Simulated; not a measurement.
# Ga3Sc, PBE: a self-consistent calculation at fixed positions

Program: an electronic-structure code (development build), plane waves with its own PAW datasets. The cell is a known structure type with other elements put in, at an estimated volume. It was generated, and needn't be a real material.

## Input

Lengths are in Å, energies in eV and positions fractional. Keys for the starting density, mixing and convergence are left out.

```yaml
crystal:
  lattice:
    - [4.1215, 0.0, 0.0]
    - [0.0, 4.1215, 0.0]
    - [0.0, 0.0, 4.1215]
  atoms:
    - { symbol: Ga, position: [0.0, 0.5, 0.5] }
    - { symbol: Ga, position: [0.5, 0.0, 0.5] }
    - { symbol: Ga, position: [0.5, 0.5, 0.0] }
    - { symbol: Sc, position: [0.0, 0.0, 0.0] }
kpoints:
  mp_grid: { grid: [5, 5, 5], shift: [0.5, 0.5, 0.5] }
magnetization:
  spin_polarized: false
scf:
  occupations: { method: fermi_dirac }
  lower_state_search: "off"
hamiltonian:
  pseudopotentials: { kind: paw }
  xc: pbe
basis:
  ecutwfc: 420
```

## Result

- Free energy: -13486.8358 eV per cell, -3371.7089 eV per atom (its zero depends on the PAW datasets)
- Energy extrapolated to zero smearing: -13486.8120 eV per cell
- Valence electrons: 50
- k-points at the start of the run: 10
- Spin: not polarised

Electrons near each atom are the smooth valence density's integral over a sphere (radii in Å: Ga 1.40, Sc 1.40). The spheres may overlap, only waves up to 11 Å⁻¹ are summed, and the values aren't ionic charges.

| Atom | Electrons |
|---|---|
| Ga 1 | 12.07 |
| Ga 2 | 12.07 |
| Ga 3 | 12.07 |
| Sc 4 | 9.71 |

Long-wave Fourier components of the smooth valence density, as its integral over the cell times exp(-iG·r), in electrons:

| h k l | d, Å | Re | Im |
|---|---|---|---|
| 0 0 1 | 4.122 | -2.54 | 0.00 |
| 0 1 0 | 4.122 | -2.54 | 0.00 |
| 1 0 0 | 4.122 | -2.54 | 0.00 |
| 0 1 1 | 2.914 | -2.80 | 0.00 |
| 0 1 -1 | 2.914 | -2.80 | 0.00 |
| 1 0 1 | 2.914 | -2.80 | 0.00 |
| 1 0 -1 | 2.914 | -2.80 | 0.00 |
| 1 1 0 | 2.914 | -2.80 | 0.00 |
| 1 -1 0 | 2.914 | -2.80 | 0.00 |
| 1 1 1 | 2.380 | 28.6 | 0.00 |
| 1 1 -1 | 2.380 | 28.6 | 0.00 |
| 1 -1 1 | 2.380 | 28.6 | 0.00 |
| 1 -1 -1 | 2.380 | 28.6 | 0.00 |
| 0 0 2 | 2.061 | 25.4 | 0.00 |

This state isn't known to be the ground state.
